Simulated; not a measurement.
# I4Te4, PBE with spin-orbit coupling: a self-consistent calculation at fixed positions

Program: an electronic-structure code (development build), plane waves with its own PAW datasets. The cell is strained, with displaced atoms. It was generated, and needn't be a real material.

## Input

Lengths are in Å, energies in eV and positions fractional. Keys for the starting density, mixing and convergence are left out.

```yaml
crystal:
  lattice:
    - [0.054696, 4.229039, -0.076578]
    - [7.598627, -2.013923, 0.013596]
    - [-0.229199, 2.283662, -9.641057]
  atoms:
    - { symbol: I, position: [0.656892, 0.150473, 0.762517] }
    - { symbol: I, position: [0.42257, 0.882709, 0.141504] }
    - { symbol: Te, position: [0.984668, 0.671457, 0.853383] }
    - { symbol: Te, position: [0.035343, 0.324754, 0.176978] }
    - { symbol: I, position: [0.136906, 0.790288, 0.56728] }
    - { symbol: I, position: [0.82995, 0.234735, 0.493856] }
    - { symbol: Te, position: [0.298088, 0.427453, 0.810708] }
    - { symbol: Te, position: [0.710306, 0.590214, 0.172856] }
kpoints:
  mp_grid: { grid: [5, 3, 2], shift: [0.5, 0.0, 0.0] }
magnetization:
  noncollinear: true
  spin_orbit: true
scf:
  occupations: { method: fermi_dirac }
hamiltonian:
  pseudopotentials: { kind: paw_fr }
  xc: pbe
basis:
  ecutwfc: 420
```

## Result

- Free energy: -57993.3503 eV per cell, -7249.1688 eV per atom (its zero depends on the PAW datasets)
- Energy extrapolated to zero smearing: -57993.3131 eV per cell
- Valence electrons: 132
- k-points at the start of the run: 16
- Spin: spinor wavefunctions, with every site's spin moment under 0.01 μB

Electrons near each atom are the smooth valence density's integral over a sphere (radii in Å: I 1.40, Te 1.40). The spheres may overlap, only waves up to 11 Å⁻¹ are summed, and the values aren't ionic charges.

| Atom | Electrons |
|---|---|
| I 1 | 15.12 |
| I 2 | 15.05 |
| Te 3 | 14.07 |
| Te 4 | 13.99 |
| I 5 | 15.03 |
| I 6 | 15.05 |
| Te 7 | 14.13 |
| Te 8 | 13.97 |

Long-wave Fourier components of the smooth valence density, as its integral over the cell times exp(-iG·r), in electrons:

| h k l | d, Å | Re | Im |
|---|---|---|---|
| 0 0 1 | 9.599 | 8.90 | 8.59 |
| 0 1 0 | 7.622 | -12.7 | -1.23 |
| 0 1 -1 | 6.040 | -18.4 | 9.17 |
| 0 1 1 | 5.900 | -9.10 | 10.5 |
| 0 0 2 | 4.799 | -20.6 | -19.8 |
| 0 1 -2 | 4.106 | 1.25 | 18.1 |
| 1 0 1 | 4.034 | -5.07 | -1.31 |
| 0 1 2 | 4.018 | 22.1 | -2.80 |
| 1 -1 1 | 3.990 | 21.0 | -4.16 |
| 1 0 0 | 3.987 | 12.6 | 4.57 |
| 1 -1 0 | 3.925 | -32.1 | 1.45 |
| 0 2 0 | 3.811 | -25.9 | 2.70 |
| 0 2 -1 | 3.572 | 3.26 | 5.73 |
| 0 2 1 | 3.513 | 34.5 | -4.43 |

This state isn't known to be the ground state.
